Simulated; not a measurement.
# Sm2Ge4Si2Li, a composed functional: a self-consistent calculation at fixed positions

Program: an electronic-structure code (development build), plane waves with its own PAW datasets. The cell is a known structure type with other elements put in, at an estimated volume. It was generated, and needn't be a real material.

## Input

Lengths are in Å, energies in eV and positions fractional. Keys for the starting density, mixing and convergence are left out.

```yaml
crystal:
  lattice:
    - [4.121884, 0.0, 0.0]
    - [2.060942, -10.471924, 0.0]
    - [0.0, 0.0, -4.344769]
  atoms:
    - { symbol: Sm, position: [0.16537, 0.66926, 0.0] }
    - { symbol: Sm, position: [0.83463, 0.33074, 0.0] }
    - { symbol: Ge, position: [0.05651, 0.88698, 0.5] }
    - { symbol: Ge, position: [0.94349, 0.11302, 0.5] }
    - { symbol: Ge, position: [0.4433, 0.1134, 0.0] }
    - { symbol: Ge, position: [0.5567, 0.8866, 0.0] }
    - { symbol: Si, position: [0.28647, 0.42706, 0.5] }
    - { symbol: Si, position: [0.71353, 0.57294, 0.5] }
    - { symbol: Li, position: [0.0, 0.0, 0.0] }
kpoints:
  mp_grid: { grid: [5, 2, 4], shift: [0.5, 0.5, 0.0] }
magnetization:
  spin_polarized: false
scf:
  occupations: { method: fermi_dirac, width: 0.0197 }
  lower_state_search: standard
hamiltonian:
  pseudopotentials: { kind: paw }
  xc: { exchange: r2scan, correlation: pbesol }
basis:
  ecutwfc: 500
```

## Result

- Free energy: -35252.2358 eV per cell, -3916.9151 eV per atom (its zero depends on the PAW datasets)
- Energy extrapolated to zero smearing: -35252.2320 eV per cell
- Valence electrons: 99
- k-points at the start of the run: 15
- Spin: not polarised

Electrons near each atom are the smooth valence density's integral over a sphere (radii in Å: Sm 1.40, Ge 1.40, Si 1.40, Li 1.40). The spheres may overlap, only waves up to 11 Å⁻¹ are summed, and the values aren't ionic charges.

| Atom | Electrons |
|---|---|
| Sm 1 | 13.67 |
| Sm 2 | 13.67 |
| Ge 3 | 12.96 |
| Ge 4 | 12.96 |
| Ge 5 | 13.02 |
| Ge 6 | 13.02 |
| Si 7 | 3.19 |
| Si 8 | 3.19 |
| Li 9 | 3.70 |

Long-wave Fourier components of the smooth valence density, as its integral over the cell times exp(-iG·r), in electrons:

| h k l | d, Å | Re | Im |
|---|---|---|---|
| 0 1 0 | 10.472 | 22.6 | 0.00 |
| 0 2 0 | 5.236 | -0.54 | 0.00 |
| 0 0 1 | 4.345 | 20.9 | 0.00 |
| 1 0 0 | 4.044 | 12.4 | 0.00 |
| 1 1 0 | 4.044 | 12.4 | 0.00 |
| 0 1 1 | 4.013 | -4.86 | 0.00 |
| 0 1 -1 | 4.013 | -4.86 | 0.00 |
| 1 2 0 | 3.549 | -15.6 | 0.00 |
| 1 -1 0 | 3.549 | -15.6 | 0.00 |
| 0 3 0 | 3.491 | -1.33 | 0.00 |
| 0 2 1 | 3.344 | -9.85 | 0.00 |
| 0 2 -1 | 3.344 | -9.85 | 0.00 |
| 1 0 1 | 2.960 | -25.0 | 0.00 |
| 1 0 -1 | 2.960 | -25.0 | 0.00 |

This state isn't known to be the ground state.
